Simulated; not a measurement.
# Co, r2SCAN: a self-consistent calculation at fixed positions

Program: an electronic-structure code (development build), plane waves with its own PAW datasets. The system is an isolated atom, molecule or cluster in a periodic box.

## Input

Lengths are in Å, energies in eV and positions fractional. Keys for the starting density, mixing and convergence are left out.

```yaml
crystal:
  lattice:
    - [7.799985, 0.0, 0.0]
    - [0.0, 7.180077, 0.0]
    - [0.0, 0.0, 7.586564]
  atoms:
    - { symbol: Co, position: [0.5, 0.5, 0.5], spin: 3.0 }
kpoints:
  mp_grid: { grid: [1, 1, 1], shift: [0.0, 0.0, 0.0] }
magnetization:
  spin_polarized: true
scf:
  occupations: { method: fermi_dirac, width: 0.0117 }
hamiltonian:
  pseudopotentials: { kind: paw }
  xc: r2scan
basis:
  ecutwfc: 500
```

## Result

- Free energy: -5126.8840 eV per cell, -5126.8840 eV per atom (its zero depends on the PAW datasets)
- Energy extrapolated to zero smearing: -5126.8840 eV per cell
- Valence electrons: 17
- k-points at the start of the run: 1 (the crystal's symmetry wasn't imposed)
- Spin: collinear
- Total spin moment of the cell: about 3.0 μB

Electrons near each atom are the smooth valence density's integral over a sphere (radii in Å: Co 1.39). The spheres may overlap, only waves up to 11 Å⁻¹ are summed, and the values aren't ionic charges. The spin moments are the program's own, from other spheres that don't overlap.

| Atom | Electrons | Spin moment, μB |
|---|---|---|
| Co 1 | 15.70 | 2.99 |

Long-wave Fourier components of the smooth valence density, as its integral over the cell times exp(-iG·r), in electrons:

| h k l | d, Å | Re | Im |
|---|---|---|---|
| 1 0 0 | 7.800 | -16.1 | 0.00 |
| 0 0 1 | 7.587 | -16.0 | 0.00 |
| 0 1 0 | 7.180 | -15.8 | 0.00 |
| 1 0 1 | 5.438 | 15.2 | 0.00 |
| 1 0 -1 | 5.438 | 15.2 | 0.00 |
| 1 1 0 | 5.283 | 15.1 | 0.00 |
| 1 -1 0 | 5.283 | 15.1 | 0.00 |
| 0 1 1 | 5.215 | 15.0 | 0.00 |
| 0 1 -1 | 5.215 | 15.0 | 0.00 |
| 1 1 1 | 4.335 | -14.4 | 0.00 |
| 1 1 -1 | 4.335 | -14.3 | 0.00 |
| 1 -1 1 | 4.335 | -14.3 | 0.00 |
| 1 -1 -1 | 4.335 | -14.4 | 0.00 |
| 2 0 0 | 3.900 | 14.0 | 0.00 |

A later search on this cell and these settings reached a state 18 meV per atom lower, so the state above isn't the ground state.
